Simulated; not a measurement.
# ZnWO6Sr2, r2SCAN: a self-consistent calculation at fixed positions

Program: an electronic-structure code (development build), plane waves with its own PAW datasets. The cell matches entry 1541623 of the Crystallography Open Database, at 0.963 times its volume per atom.

## Input

Lengths are in Å, energies in eV and positions fractional. Keys for the starting density, mixing and convergence are left out.

```yaml
crystal:
  lattice:
    - [0.0, 3.92821848, 3.92821848]
    - [3.92821848, 0.0, 3.92821848]
    - [3.92821848, 3.92821848, 0.0]
  atoms:
    - { symbol: Zn, position: [0.5, 0.5, 0.5] }
    - { symbol: W, position: [0.0, 0.0, 0.0] }
    - { symbol: O, position: [0.725, 0.275, 0.275] }
    - { symbol: O, position: [0.275, 0.725, 0.275] }
    - { symbol: O, position: [0.275, 0.725, 0.725] }
    - { symbol: O, position: [0.725, 0.275, 0.725] }
    - { symbol: O, position: [0.275, 0.275, 0.725] }
    - { symbol: O, position: [0.725, 0.725, 0.275] }
    - { symbol: Sr, position: [0.25, 0.25, 0.25] }
    - { symbol: Sr, position: [0.75, 0.75, 0.75] }
kpoints:
  mp_grid: { grid: [4, 4, 4], shift: [0.0, 0.0, 0.0] }
magnetization:
  spin_polarized: false
scf:
  occupations: { method: fermi_dirac }
  lower_state_search: "off"
hamiltonian:
  pseudopotentials: { kind: paw }
  xc: r2scan
basis:
  ecutwfc: 500
```

## Result

- Free energy: -24247.8670 eV per cell, -2424.7867 eV per atom (its zero depends on the PAW datasets)
- Energy extrapolated to zero smearing: -24247.8261 eV per cell
- Valence electrons: 82
- k-points at the start of the run: 8
- Spin: not polarised

Electrons near each atom are the smooth valence density's integral over a sphere (radii in Å: Zn 1.40, W 1.40, O 0.95, Sr 1.40). The spheres may overlap, only waves up to 11 Å⁻¹ are summed, and the values aren't ionic charges.

| Atom | Electrons |
|---|---|
| Zn 1 | 14.77 |
| W 2 | 12.09 |
| O 3 | 5.74 |
| O 4 | 5.74 |
| O 5 | 5.74 |
| O 6 | 5.74 |
| O 7 | 5.74 |
| O 8 | 5.74 |
| Sr 9 | 8.03 |
| Sr 10 | 8.03 |

Long-wave Fourier components of the smooth valence density, as its integral over the cell times exp(-iG·r), in electrons:

| h k l | d, Å | Re | Im |
|---|---|---|---|
| 0 1 0 | 4.536 | -5.00 | 0.00 |
| 1 0 0 | 4.536 | -5.00 | 0.00 |
| 0 0 1 | 4.536 | -5.00 | 0.00 |
| 1 1 1 | 4.536 | -5.00 | 0.00 |
| 1 1 0 | 3.928 | 17.2 | 0.00 |
| 0 1 1 | 3.928 | 17.2 | 0.00 |
| 1 0 1 | 3.928 | 17.2 | 0.00 |
| 0 1 -1 | 2.778 | 15.1 | 0.00 |
| 1 0 -1 | 2.778 | 15.1 | 0.00 |
| 1 -1 0 | 2.778 | 15.1 | 0.00 |
| 1 2 1 | 2.778 | 15.1 | 0.00 |
| 2 1 1 | 2.778 | 15.1 | 0.00 |
| 1 1 2 | 2.778 | 15.1 | 0.00 |
| 0 2 1 | 2.369 | -1.02 | 0.00 |

This state isn't known to be the ground state.
